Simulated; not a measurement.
# Ga2Pd4, r2SCAN: a self-consistent calculation at fixed positions

Program: an electronic-structure code (development build), plane waves with its own PAW datasets. The cell is a known structure type with other elements put in, at an estimated volume. It was generated, and needn't be a real material.

## Input

Lengths are in Å, energies in eV and positions fractional. Keys for the starting density, mixing and convergence are left out.

```yaml
crystal:
  lattice:
    - [0.0, 3.940144, 3.940144]
    - [3.940144, 0.0, 3.940144]
    - [3.940144, 3.940144, 0.0]
  atoms:
    - { symbol: Ga, position: [0.0, 0.0, 0.0] }
    - { symbol: Ga, position: [0.25, 0.25, 0.25] }
    - { symbol: Pd, position: [0.625, 0.625, 0.625] }
    - { symbol: Pd, position: [0.125, 0.625, 0.625] }
    - { symbol: Pd, position: [0.625, 0.625, 0.125] }
    - { symbol: Pd, position: [0.625, 0.125, 0.625] }
kpoints:
  mp_grid: { grid: [4, 4, 4], shift: [0.0, 0.0, 0.0] }
magnetization:
  spin_polarized: false
scf:
  occupations: { method: fermi_dirac, width: 0.0348 }
  lower_state_search: "off"
hamiltonian:
  pseudopotentials: { kind: paw }
  xc: r2scan
basis:
  ecutwfc: 500
```

## Result

- Free energy: -35522.3714 eV per cell, -5920.3952 eV per atom (its zero depends on the PAW datasets)
- Energy extrapolated to zero smearing: -35522.3614 eV per cell
- Valence electrons: 98
- k-points at the start of the run: 8
- Spin: not polarised

Electrons near each atom are the smooth valence density's integral over a sphere (radii in Å: Ga 1.40, Pd 1.40). The spheres may overlap, only waves up to 11 Å⁻¹ are summed, and the values aren't ionic charges.

| Atom | Electrons |
|---|---|
| Ga 1 | 11.50 |
| Ga 2 | 11.50 |
| Pd 3 | 17.16 |
| Pd 4 | 17.16 |
| Pd 5 | 17.16 |
| Pd 6 | 17.16 |

Long-wave Fourier components of the smooth valence density, as the integral over the cell of the density times exp(-iG·r), in electrons:

| h k l | d, Å | Re | Im |
|---|---|---|---|
| 0 0 1 | 4.550 | -10.1 | 10.1 |
| 0 1 0 | 4.550 | -10.1 | 10.1 |
| 1 0 0 | 4.550 | -10.1 | 10.1 |
| 1 1 1 | 4.550 | -10.1 | -10.1 |
| 0 1 -1 | 2.786 | 17.3 | 0.00 |
| 1 0 -1 | 2.786 | 17.3 | 0.00 |
| 1 1 2 | 2.786 | 17.3 | 0.00 |
| 1 2 1 | 2.786 | 17.3 | 0.00 |
| 1 -1 0 | 2.786 | 17.3 | 0.00 |
| 2 1 1 | 2.786 | 17.3 | 0.00 |
| 0 1 2 | 2.376 | 21.1 | 21.1 |
| 0 2 1 | 2.376 | 21.1 | 21.1 |
| 1 0 2 | 2.376 | 21.1 | 21.1 |
| 1 1 -1 | 2.376 | 21.1 | -21.1 |

This state isn't known to be the ground state.
